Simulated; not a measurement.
# S2O8H4, r2SCAN: a self-consistent calculation at fixed positions

Program: an electronic-structure code (development build), plane waves with its own PAW datasets. The cell is strained, with displaced atoms. It was generated, and needn't be a real material.

## Input

Lengths are in Å, energies in eV and positions fractional. Keys for the starting density, mixing and convergence are left out.

```yaml
crystal:
  lattice:
    - [0.027474, 4.589634, 0.016336]
    - [4.003631, -2.270886, 0.042231]
    - [-1.034653, 2.261422, -7.980209]
  atoms:
    - { symbol: S, position: [0.115284, 0.757243, 0.738327] }
    - { symbol: S, position: [0.928955, 0.251518, 0.252722] }
    - { symbol: O, position: [0.741224, 0.474264, 0.824351] }
    - { symbol: O, position: [0.054107, 0.959439, 0.671379] }
    - { symbol: O, position: [0.260082, 0.507094, 0.185725] }
    - { symbol: O, position: [0.925502, 0.005491, 0.318234] }
    - { symbol: O, position: [0.29547, 0.907215, 0.882696] }
    - { symbol: O, position: [0.252579, 0.577741, 0.595499] }
    - { symbol: O, position: [0.727839, 0.100266, 0.116336] }
    - { symbol: O, position: [0.734487, 0.404287, 0.399062] }
    - { symbol: H, position: [0.482193, 0.129178, 0.864963] }
    - { symbol: H, position: [0.262694, 0.408159, 0.642009] }
    - { symbol: H, position: [0.530863, 0.900668, 0.136681] }
    - { symbol: H, position: [0.769345, 0.618938, 0.362356] }
kpoints:
  mp_grid: { grid: [5, 5, 3], shift: [0.5, 0.0, 0.5] }
magnetization:
  spin_polarized: false
scf:
  occupations: { method: gaussian, width: 0.1264 }
  lower_state_search: "off"
hamiltonian:
  pseudopotentials: { kind: paw }
  xc: r2scan
basis:
  ecutwfc: 500
```

## Result

- Free energy: -6417.6006 eV per cell, -458.4000 eV per atom (its zero depends on the PAW datasets)
- Energy extrapolated to zero smearing: -6417.6006 eV per cell
- Valence electrons: 64
- k-points at the start of the run: 38
- Spin: not polarised

Electrons near each atom are the smooth valence density's integral over a sphere (radii in Å: S 1.32, O 0.95, H 0.66). The spheres may overlap, only waves up to 11 Å⁻¹ are summed, and the values aren't ionic charges.

| Atom | Electrons |
|---|---|
| S 1 | 10.15 |
| S 2 | 10.55 |
| O 3 | 5.74 |
| O 4 | 6.11 |
| O 5 | 5.96 |
| O 6 | 6.13 |
| O 7 | 6.13 |
| O 8 | 6.15 |
| O 9 | 6.19 |
| O 10 | 6.02 |
| H 11 | 1.03 |
| H 12 | 1.00 |
| H 13 | 1.12 |
| H 14 | 0.89 |

Long-wave Fourier components of the smooth valence density, as its integral over the cell times exp(-iG·r), in electrons:

| h k l | d, Å | Re | Im |
|---|---|---|---|
| 0 0 1 | 7.974 | -1.48 | -0.46 |
| 0 0 2 | 3.987 | -15.2 | -0.13 |
| 0 1 0 | 3.977 | -0.43 | -0.23 |
| 1 0 0 | 3.947 | 10.3 | 0.23 |
| 1 -1 1 | 3.900 | 12.3 | -1.21 |
| 1 0 1 | 3.805 | 4.49 | -0.07 |
| 1 -1 0 | 3.783 | -7.12 | 0.31 |
| 0 1 -1 | 3.780 | 17.7 | -0.87 |
| 0 1 1 | 3.372 | -5.93 | -0.85 |
| 1 0 -1 | 3.319 | -16.0 | 1.12 |
| 1 -1 2 | 3.278 | 14.5 | -1.34 |
| 1 0 2 | 3.081 | -19.2 | -1.36 |
| 1 -1 -1 | 3.079 | -21.6 | 1.61 |
| 0 1 -2 | 3.041 | -2.99 | 0.11 |

This state isn't known to be the ground state.
